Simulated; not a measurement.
# Al13, r2SCAN: a self-consistent calculation at fixed positions

Program: an electronic-structure code (development build), plane waves with its own PAW datasets. The cell is a known structure type with other elements put in, then strained and with its atoms displaced. It was generated, and needn't be a real material.

## Input

Lengths are in Å, energies in eV and positions fractional. Keys for the starting density, mixing and convergence are left out.

```yaml
crystal:
  lattice:
    - [-0.002792, 4.758615, 0.007224]
    - [8.342758, -2.392534, -5.428177]
    - [-1.754168, -0.007283, -5.456408]
  atoms:
    - { symbol: Al, position: [0.205117, 0.502202, 0.14656] }
    - { symbol: Al, position: [0.774922, 0.54382, 0.86003] }
    - { symbol: Al, position: [0.143643, 0.300928, 0.753355] }
    - { symbol: Al, position: [0.82935, 0.687751, 0.224841] }
    - { symbol: Al, position: [0.021712, 0.192196, 0.335774] }
    - { symbol: Al, position: [0.925195, 0.854092, 0.631489] }
    - { symbol: Al, position: [0.497797, 0.942256, 0.289181] }
    - { symbol: Al, position: [0.502832, 0.090942, 0.661783] }
    - { symbol: Al, position: [0.389849, 0.788369, 0.938168] }
    - { symbol: Al, position: [0.576859, 0.210489, 0.084301] }
    - { symbol: Al, position: [0.334151, 0.618273, 0.5134] }
    - { symbol: Al, position: [0.694366, 0.361127, 0.53652] }
    - { symbol: Al, position: [0.962874, 0.034564, 0.972013] }
kpoints:
  mp_grid: { grid: [4, 2, 3], shift: [0.5, 0.0, 0.0] }
magnetization:
  spin_polarized: false
scf:
  occupations: { method: fermi_dirac }
  lower_state_search: "off"
hamiltonian:
  pseudopotentials: { kind: paw }
  xc: r2scan
basis:
  ecutwfc: 500
```

## Result

- Free energy: -7020.7954 eV per cell, -540.0612 eV per atom (its zero depends on the PAW datasets)
- Energy extrapolated to zero smearing: -7020.6955 eV per cell
- Valence electrons: 39
- k-points at the start of the run: 12
- Spin: not polarised

Electrons near each atom are the smooth valence density's integral over a sphere (radii in Å: Al 1.40). The spheres may overlap, only waves up to 11 Å⁻¹ are summed, and the values aren't ionic charges.

| Atom | Electrons |
|---|---|
| Al 1 | 1.90 |
| Al 2 | 1.83 |
| Al 3 | 1.97 |
| Al 4 | 1.85 |
| Al 5 | 1.91 |
| Al 6 | 1.76 |
| Al 7 | 1.91 |
| Al 8 | 1.92 |
| Al 9 | 1.87 |
| Al 10 | 1.96 |
| Al 11 | 1.84 |
| Al 12 | 1.95 |
| Al 13 | 1.93 |

Long-wave Fourier components of the smooth valence density, as its integral over the cell times exp(-iG·r), in electrons:

| h k l | d, Å | Re | Im |
|---|---|---|---|
| 0 1 0 | 9.601 | 0.42 | -0.96 |
| 0 0 1 | 5.530 | 0.53 | 0.18 |
| 0 1 1 | 5.451 | 1.12 | 0.70 |
| 0 2 0 | 4.801 | -0.75 | -1.73 |
| 1 -1 0 | 4.621 | -1.10 | 1.09 |
| 1 0 0 | 4.617 | -0.19 | 0.91 |
| 0 1 -1 | 4.326 | -0.27 | 0.53 |
| 0 2 1 | 4.214 | -0.89 | -1.03 |
| 1 -2 0 | 3.823 | -0.13 | -0.26 |
| 1 1 0 | 3.815 | -0.42 | 0.08 |
| 1 -1 -1 | 3.665 | -1.08 | -0.64 |
| 1 0 1 | 3.656 | 0.28 | 0.11 |
| 1 0 -1 | 3.442 | 0.34 | -0.24 |
| 1 -1 1 | 3.438 | 1.06 | 0.71 |

This state isn't known to be the ground state.
